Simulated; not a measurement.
# Yb2Cu2Si2, r2SCANh: a self-consistent calculation at fixed positions

Program: an electronic-structure code (development build), plane waves with its own PAW datasets. The cell matches entry 1542221 of the Crystallography Open Database, at 1.037 times its volume per atom.

## Input

Lengths are in Å, energies in eV and positions fractional. Keys for the starting density, mixing and convergence are left out.

```yaml
crystal:
  lattice:
    - [2.09004, 3.62005, 0.0]
    - [-2.09004, 3.62005, 0.0]
    - [0.0, 0.0, 7.236699]
  atoms:
    - { symbol: Yb, position: [0.0, 0.0, 0.0] }
    - { symbol: Yb, position: [0.0, 0.0, 0.5] }
    - { symbol: Cu, position: [0.3333, 0.3334, 0.25] }
    - { symbol: Cu, position: [0.6666, 0.6667, 0.75] }
    - { symbol: Si, position: [0.3333, 0.3334, 0.75] }
    - { symbol: Si, position: [0.6666, 0.6667, 0.25] }
kpoints:
  mp_grid: { grid: [3, 3, 2], shift: [0, 0, 0] }
magnetization:
  spin_polarized: false
scf:
  occupations: { method: gaussian, width: 0.0281 }
hamiltonian:
  pseudopotentials: { kind: paw }
  xc: r2scanh
basis:
  ecutwfc: 500
```

## Result

The hybrid ran on the mesh above. Its free energy and density were then corrected to a 5×5×3 mesh, by adding the change that an r2SCAN run showed between the two meshes.

- Free energy: -42148.7131 eV per cell, -7024.7855 eV per atom (its zero depends on the PAW datasets)
- Valence electrons: 94
- k-points at the start of the run: 8
- Spin: not polarised

Electrons near each atom are the smooth valence density's integral over a sphere (radii in Å: Yb 1.40, Cu 1.40, Si 1.40). The spheres may overlap, only waves up to 11 Å⁻¹ are summed, and the values aren't ionic charges.

| Atom | Electrons |
|---|---|
| Yb 1 | 22.11 |
| Yb 2 | 22.11 |
| Cu 3 | 18.83 |
| Cu 4 | 18.83 |
| Si 5 | 3.48 |
| Si 6 | 3.48 |

Long-wave Fourier components of the smooth valence density, as its integral over the cell times exp(-iG·r), in electrons:

| h k l | d, Å | Re | Im |
|---|---|---|---|
| 0 1 0 | 3.620 | 18.9 | 0.01 |
| 1 0 0 | 3.620 | 18.9 | -0.01 |
| 1 1 0 | 3.620 | 18.9 | 0.00 |
| 0 0 2 | 3.618 | 1.44 | 0.00 |
| 0 1 1 | 3.238 | -23.8 | 0.01 |
| 0 1 -1 | 3.238 | 23.8 | -0.01 |
| 1 0 1 | 3.238 | -23.8 | -0.01 |
| 1 0 -1 | 3.238 | 23.8 | 0.01 |
| 1 1 1 | 3.238 | 23.8 | 0.00 |
| 1 1 -1 | 3.238 | -23.8 | 0.00 |
| 0 1 2 | 2.559 | 43.7 | 0.00 |
| 0 1 -2 | 2.559 | 43.7 | 0.00 |
| 1 0 2 | 2.559 | 43.7 | 0.00 |
| 1 0 -2 | 2.559 | 43.7 | 0.00 |

This state isn't known to be the ground state.
